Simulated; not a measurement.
# La4Bi2Zn10, a composed functional: a self-consistent calculation at fixed positions

Program: an electronic-structure code (development build), plane waves with its own PAW datasets. The cell is a known structure type with other elements put in, then strained and with its atoms displaced. It was generated, and needn't be a real material.

## Input

Lengths are in Å, energies in eV and positions fractional. Keys for the starting density, mixing and convergence are left out.

```yaml
crystal:
  lattice:
    - [4.742491, -0.101343, 0.017694]
    - [2.559282, -8.565171, -0.050412]
    - [-0.035902, -0.064803, -8.924734]
  atoms:
    - { symbol: La, position: [0.80064, 0.405644, 0.753113] }
    - { symbol: La, position: [0.213666, 0.586365, 0.245557] }
    - { symbol: La, position: [0.982254, 0.998917, 0.995603] }
    - { symbol: La, position: [0.005822, 0.010465, 0.504998] }
    - { symbol: Bi, position: [0.464727, 0.098846, 0.748739] }
    - { symbol: Bi, position: [0.554414, 0.894206, 0.244939] }
    - { symbol: Zn, position: [0.178309, 0.635692, 0.90095] }
    - { symbol: Zn, position: [0.806566, 0.37748, 0.384461] }
    - { symbol: Zn, position: [0.826036, 0.368118, 0.099035] }
    - { symbol: Zn, position: [0.183993, 0.627606, 0.605989] }
    - { symbol: Zn, position: [0.324231, 0.323643, 0.988133] }
    - { symbol: Zn, position: [0.67365, 0.671316, 0.487518] }
    - { symbol: Zn, position: [0.656652, 0.679517, 0.028312] }
    - { symbol: Zn, position: [0.338777, 0.325501, 0.522277] }
    - { symbol: Zn, position: [0.591699, 0.792654, 0.74995] }
    - { symbol: Zn, position: [0.374582, 0.207757, 0.240725] }
kpoints:
  mp_grid: { grid: [4, 2, 2], shift: [0.5, 0.0, 0.5] }
magnetization:
  spin_polarized: false
scf:
  occupations: { method: fermi_dirac, width: 0.0112 }
  lower_state_search: "off"
hamiltonian:
  pseudopotentials: { kind: paw }
  xc: { exchange: { rpbe: 0.51, slater: 0.49 }, correlation: pbe }
basis:
  ecutwfc: 420
```

## Result

- Free energy: -81665.5133 eV per cell, -5104.0946 eV per atom (its zero depends on the PAW datasets)
- Energy extrapolated to zero smearing: -81665.5089 eV per cell
- Valence electrons: 194
- k-points at the start of the run: 8
- Spin: not polarised

Electrons near each atom are the smooth valence density's integral over a sphere (radii in Å: La 1.40, Bi 1.40, Zn 1.40). The spheres may overlap, only waves up to 11 Å⁻¹ are summed, and the values aren't ionic charges.

| Atom | Electrons |
|---|---|
| La 1 | 8.20 |
| La 2 | 8.24 |
| La 3 | 8.19 |
| La 4 | 8.15 |
| Bi 5 | 13.05 |
| Bi 6 | 13.03 |
| Zn 7 | 11.27 |
| Zn 8 | 11.28 |
| Zn 9 | 11.35 |
| Zn 10 | 11.27 |
| Zn 11 | 11.36 |
| Zn 12 | 11.31 |
| Zn 13 | 11.35 |
| Zn 14 | 11.27 |
| Zn 15 | 11.25 |
| Zn 16 | 11.23 |

Long-wave Fourier components of the smooth valence density, as its integral over the cell times exp(-iG·r), in electrons:

| h k l | d, Å | Re | Im |
|---|---|---|---|
| 0 0 1 | 8.924 | 2.43 | -0.40 |
| 0 1 0 | 8.508 | -21.1 | -0.05 |
| 0 1 1 | 6.203 | -10.8 | 1.88 |
| 0 1 -1 | 6.114 | 12.3 | -1.90 |
| 1 1 0 | 4.617 | -26.5 | -1.22 |
| 1 0 0 | 4.515 | -23.2 | -0.15 |
| 0 0 2 | 4.462 | 7.09 | -5.21 |
| 0 2 0 | 4.254 | -18.8 | -0.09 |
| 1 1 -1 | 4.108 | 9.35 | -1.40 |
| 1 1 1 | 4.094 | -11.3 | 1.98 |
| 1 0 -1 | 4.048 | -6.75 | 0.00 |
| 1 0 1 | 4.010 | 8.41 | -0.94 |
| 0 1 2 | 3.975 | -23.2 | 0.39 |
| 0 1 -2 | 3.928 | -23.0 | -0.05 |

This state isn't known to be the ground state.
